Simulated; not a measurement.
# Tl5I2O2, r2SCAN: a self-consistent calculation at fixed positions

Program: an electronic-structure code (development build), plane waves with its own PAW datasets. The cell is a crystal's, with a point defect. It was generated, and needn't be a real material.

## Input

Lengths are in Å, energies in eV and positions fractional. Keys for the starting density, mixing and convergence are left out.

```yaml
crystal:
  lattice:
    - [3.419961, 6.267497, -0.072163]
    - [-3.588169, 6.364611, -0.053237]
    - [-0.016842, -0.064429, 6.265349]
  atoms:
    - { symbol: Tl, position: [0.176795, 0.179122, 0.2498] }
    - { symbol: Tl, position: [0.876834, 0.294139, 0.727692] }
    - { symbol: Tl, position: [0.651247, 0.174004, 0.217404] }
    - { symbol: Tl, position: [0.832046, 0.828081, 0.752313] }
    - { symbol: Tl, position: [0.334284, 0.791327, 0.74406] }
    - { symbol: I, position: [0.641679, 0.638102, 0.234375] }
    - { symbol: I, position: [0.383872, 0.288592, 0.724435] }
    - { symbol: O, position: [0.968101, 0.041919, 0.044432] }
    - { symbol: O, position: [0.016396, 0.004905, 0.513625] }
kpoints:
  mp_grid: { grid: [3, 3, 3], shift: [0.0, 0.5, 0.0] }
magnetization:
  spin_polarized: false
scf:
  occupations: { method: fermi_dirac }
  lower_state_search: "off"
hamiltonian:
  pseudopotentials: { kind: paw }
  xc: r2scan
basis:
  ecutwfc: 500
```

## Result

- Free energy: -73485.4321 eV per cell, -8165.0480 eV per atom (its zero depends on the PAW datasets)
- Energy extrapolated to zero smearing: -73485.3412 eV per cell
- Valence electrons: 111
- k-points at the start of the run: 14
- Spin: not polarised

Electrons near each atom are the smooth valence density's integral over a sphere (radii in Å: Tl 1.40, I 1.40, O 0.95). The spheres may overlap, only waves up to 11 Å⁻¹ are summed, and the values aren't ionic charges.

| Atom | Electrons |
|---|---|
| Tl 1 | 11.15 |
| Tl 2 | 11.23 |
| Tl 3 | 11.21 |
| Tl 4 | 11.15 |
| Tl 5 | 11.17 |
| I 6 | 15.08 |
| I 7 | 15.10 |
| O 8 | 5.50 |
| O 9 | 5.51 |

Long-wave Fourier components of the smooth valence density, as its integral over the cell times exp(-iG·r), in electrons:

| h k l | d, Å | Re | Im |
|---|---|---|---|
| 1 1 0 | 6.313 | 6.98 | -9.67 |
| 0 0 1 | 6.264 | -0.65 | 9.72 |
| 0 1 0 | 6.198 | 12.7 | -14.6 |
| 1 0 0 | 6.057 | -2.88 | 8.93 |
| 1 1 -1 | 4.493 | 17.1 | -2.55 |
| 0 1 -1 | 4.417 | 3.44 | 0.92 |
| 1 1 1 | 4.402 | -15.9 | 3.39 |
| 0 1 1 | 4.395 | -2.42 | 1.45 |
| 1 0 -1 | 4.387 | -12.7 | -0.26 |
| 1 0 1 | 4.322 | 10.0 | 10.2 |
| 1 2 0 | 3.652 | 22.6 | 10.0 |
| 2 1 0 | 3.565 | 6.86 | -3.42 |
| 1 -1 0 | 3.503 | 23.7 | -0.19 |
| 1 2 -1 | 3.175 | -1.45 | 7.42 |

This state isn't known to be the ground state.
